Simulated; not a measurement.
# Sr3Ag3Mg3, PBE: a self-consistent calculation at fixed positions

Program: an electronic-structure code (development build), plane waves with its own PAW datasets. The cell is a known structure type with other elements put in, then strained and with its atoms displaced. It was generated, and needn't be a real material.

## Input

Lengths are in Å, energies in eV and positions fractional. Keys for the starting density, mixing and convergence are left out.

```yaml
crystal:
  lattice:
    - [4.051913, 6.909811, -0.028276]
    - [-3.885262, 6.813595, -0.043906]
    - [0.008442, -0.02251, 4.237243]
  atoms:
    - { symbol: Sr, position: [0.611905, 0.417646, 0.542707] }
    - { symbol: Sr, position: [0.473918, 0.975607, 0.477396] }
    - { symbol: Sr, position: [0.014307, 0.56159, 0.483852] }
    - { symbol: Ag, position: [0.334797, 0.321635, 0.010047] }
    - { symbol: Ag, position: [0.674542, 0.675841, 0.00867] }
    - { symbol: Ag, position: [0.980245, 0.992471, 0.518324] }
    - { symbol: Mg, position: [0.225461, 0.742771, 0.07863] }
    - { symbol: Mg, position: [0.713579, 0.047891, 0.0826] }
    - { symbol: Mg, position: [0.060456, 0.198835, 0.962591] }
kpoints:
  mp_grid: { grid: [3, 3, 4], shift: [0.5, 0.5, 0.5] }
magnetization:
  spin_polarized: false
scf:
  occupations: { method: fermi_dirac }
  lower_state_search: "off"
hamiltonian:
  pseudopotentials: { kind: paw }
  xc: pbe
basis:
  ecutwfc: 420
```

## Result

- Free energy: -39176.5227 eV per cell, -4352.9470 eV per atom (its zero depends on the PAW datasets)
- Energy extrapolated to zero smearing: -39176.4355 eV per cell
- Valence electrons: 117
- k-points at the start of the run: 18
- Spin: not polarised

Electrons near each atom are the smooth valence density's integral over a sphere (radii in Å: Sr 1.40, Ag 1.40, Mg 1.40). The spheres may overlap, only waves up to 11 Å⁻¹ are summed, and the values aren't ionic charges.

| Atom | Electrons |
|---|---|
| Sr 1 | 8.08 |
| Sr 2 | 8.14 |
| Sr 3 | 8.09 |
| Ag 4 | 18.15 |
| Ag 5 | 18.14 |
| Ag 6 | 18.12 |
| Mg 7 | 8.90 |
| Mg 8 | 9.04 |
| Mg 9 | 8.92 |

Long-wave Fourier components of the smooth valence density, as its integral over the cell times exp(-iG·r), in electrons:

| h k l | d, Å | Re | Im |
|---|---|---|---|
| 1 0 0 | 6.943 | 2.03 | 2.41 |
| 1 1 0 | 6.860 | -0.83 | 4.93 |
| 0 1 0 | 6.798 | 6.54 | -1.27 |
| 0 0 1 | 4.237 | 18.6 | -5.91 |
| 2 1 0 | 4.005 | 31.9 | -2.19 |
| 1 -1 0 | 3.968 | 28.0 | 4.56 |
| 1 2 0 | 3.921 | 29.9 | 6.53 |
| 1 1 -1 | 3.622 | -25.1 | -2.72 |
| 1 0 -1 | 3.619 | -16.6 | -9.87 |
| 1 0 1 | 3.614 | -17.9 | -2.88 |
| 0 1 -1 | 3.610 | -19.0 | -1.26 |
| 1 1 1 | 3.588 | -12.1 | -0.09 |
| 0 1 1 | 3.582 | -8.81 | -5.38 |
| 2 0 0 | 3.471 | 1.47 | -11.1 |

This state isn't known to be the ground state.
